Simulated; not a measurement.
# TbBi, r2SCANh: a self-consistent calculation at fixed positions

Program: an electronic-structure code (development build), plane waves with its own PAW datasets. The cell matches entry 9008734 of the Crystallography Open Database, at 0.993 times its volume per atom.

## Input

Lengths are in Å, energies in eV and positions fractional. Keys for the starting density, mixing and convergence are left out.

```yaml
crystal:
  lattice:
    - [0.0, 3.132636, 3.132636]
    - [3.132636, 0.0, 3.132636]
    - [3.132636, 3.132636, 0.0]
  atoms:
    - { symbol: Tb, position: [0.0, 0.0, 0.0] }
    - { symbol: Bi, position: [0.5, 0.5, 0.5] }
kpoints:
  mp_grid: { grid: [3, 3, 3], shift: [0, 0, 0] }
magnetization:
  spin_polarized: false
scf:
  occupations: { method: gaussian, width: 0.0828 }
hamiltonian:
  pseudopotentials: { kind: paw }
  xc: r2scanh
basis:
  ecutwfc: 500
```

## Result

The hybrid ran on the mesh above. Its free energy and density were then corrected to a 5×5×5 mesh, by adding the change that an r2SCAN run showed between the two meshes.

- Free energy: -22361.8067 eV per cell, -11180.9034 eV per atom (its zero depends on the PAW datasets)
- Valence electrons: 34
- Spin: not polarised

Electrons near each atom are the smooth valence density's integral over a sphere (radii in Å: Tb 1.40, Bi 1.40). The spheres may overlap, only waves up to 11 Å⁻¹ are summed, and the values aren't ionic charges.

| Atom | Electrons |
|---|---|
| Tb 1 | 16.69 |
| Bi 2 | 13.17 |

Long-wave Fourier components of the smooth valence density, as its integral over the cell times exp(-iG·r), in electrons:

| h k l | d, Å | Re | Im |
|---|---|---|---|
| 0 0 1 | 3.617 | 3.49 | 0.00 |
| 0 1 0 | 3.617 | 3.49 | 0.00 |
| 1 0 0 | 3.617 | 3.49 | 0.00 |
| 1 1 1 | 3.617 | 3.49 | 0.00 |
| 0 1 1 | 3.133 | 20.2 | 0.00 |
| 1 0 1 | 3.133 | 20.2 | 0.00 |
| 1 1 0 | 3.133 | 20.2 | 0.00 |
| 0 1 -1 | 2.215 | 13.9 | 0.00 |
| 1 0 -1 | 2.215 | 13.8 | 0.00 |
| 1 1 2 | 2.215 | 13.9 | 0.00 |
| 1 2 1 | 2.215 | 13.9 | 0.00 |
| 1 -1 0 | 2.215 | 13.8 | 0.00 |
| 2 1 1 | 2.215 | 13.8 | 0.00 |
| 0 1 2 | 1.889 | 3.31 | 0.00 |

This state isn't known to be the ground state.
